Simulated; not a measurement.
# As2Eu2Ca2, PBE: a self-consistent calculation at fixed positions

Program: an electronic-structure code (development build), plane waves with its own PAW datasets. The cell is a known structure type with other elements put in, at an estimated volume. It was generated, and needn't be a real material.

## Input

Lengths are in Å, energies in eV and positions fractional. Keys for the starting density, mixing and convergence are left out.

```yaml
crystal:
  lattice:
    - [4.666237, 0.0, 0.0]
    - [0.0, 4.666237, 0.0]
    - [0.0, 0.0, 7.740552]
  atoms:
    - { symbol: As, position: [0.0, 0.5, 0.7783] }
    - { symbol: As, position: [0.5, 0.0, 0.2217] }
    - { symbol: Eu, position: [0.0, 0.5, 0.353] }
    - { symbol: Eu, position: [0.5, 0.0, 0.647] }
    - { symbol: Ca, position: [0.0, 0.0, 0.0] }
    - { symbol: Ca, position: [0.5, 0.5, 0.0] }
kpoints:
  mp_grid: { grid: [4, 4, 3], shift: [0.0, 0.0, 0.5] }
magnetization:
  spin_polarized: false
scf:
  occupations: { method: fermi_dirac }
  lower_state_search: "off"
hamiltonian:
  pseudopotentials: { kind: paw }
  xc: pbe
basis:
  ecutwfc: 420
```

## Result

- Free energy: -30869.8766 eV per cell, -5144.9794 eV per atom (its zero depends on the PAW datasets)
- Energy extrapolated to zero smearing: -30868.9073 eV per cell
- Valence electrons: 84
- k-points at the start of the run: 12
- Spin: not polarised

Electrons near each atom are the smooth valence density's integral over a sphere (radii in Å: As 1.40, Eu 1.40, Ca 1.40). The spheres may overlap, only waves up to 11 Å⁻¹ are summed, and the values aren't ionic charges.

| Atom | Electrons |
|---|---|
| As 1 | 14.09 |
| As 2 | 14.09 |
| Eu 3 | 14.70 |
| Eu 4 | 14.70 |
| Ca 5 | 8.63 |
| Ca 6 | 8.63 |

Long-wave Fourier components of the smooth valence density, as its integral over the cell times exp(-iG·r), in electrons:

| h k l | d, Å | Re | Im |
|---|---|---|---|
| 0 0 1 | 7.741 | 4.45 | 0.00 |
| 0 1 1 | 3.996 | 0.00 | -4.38 |
| 0 1 -1 | 3.996 | 0.00 | 4.38 |
| 1 0 1 | 3.996 | 0.00 | 4.38 |
| 1 0 -1 | 3.996 | 0.00 | -4.38 |
| 0 0 2 | 3.870 | -14.7 | 0.00 |
| 1 1 0 | 3.300 | -30.2 | 0.00 |
| 1 -1 0 | 3.300 | -30.2 | 0.00 |
| 1 1 1 | 3.035 | 19.4 | 0.00 |
| 1 1 -1 | 3.035 | 19.4 | 0.00 |
| 1 -1 1 | 3.035 | 19.4 | 0.00 |
| 1 -1 -1 | 3.035 | 19.4 | 0.00 |
| 0 1 2 | 2.979 | 0.00 | -25.4 |
| 0 1 -2 | 2.979 | 0.00 | 25.4 |

This state isn't known to be the ground state.
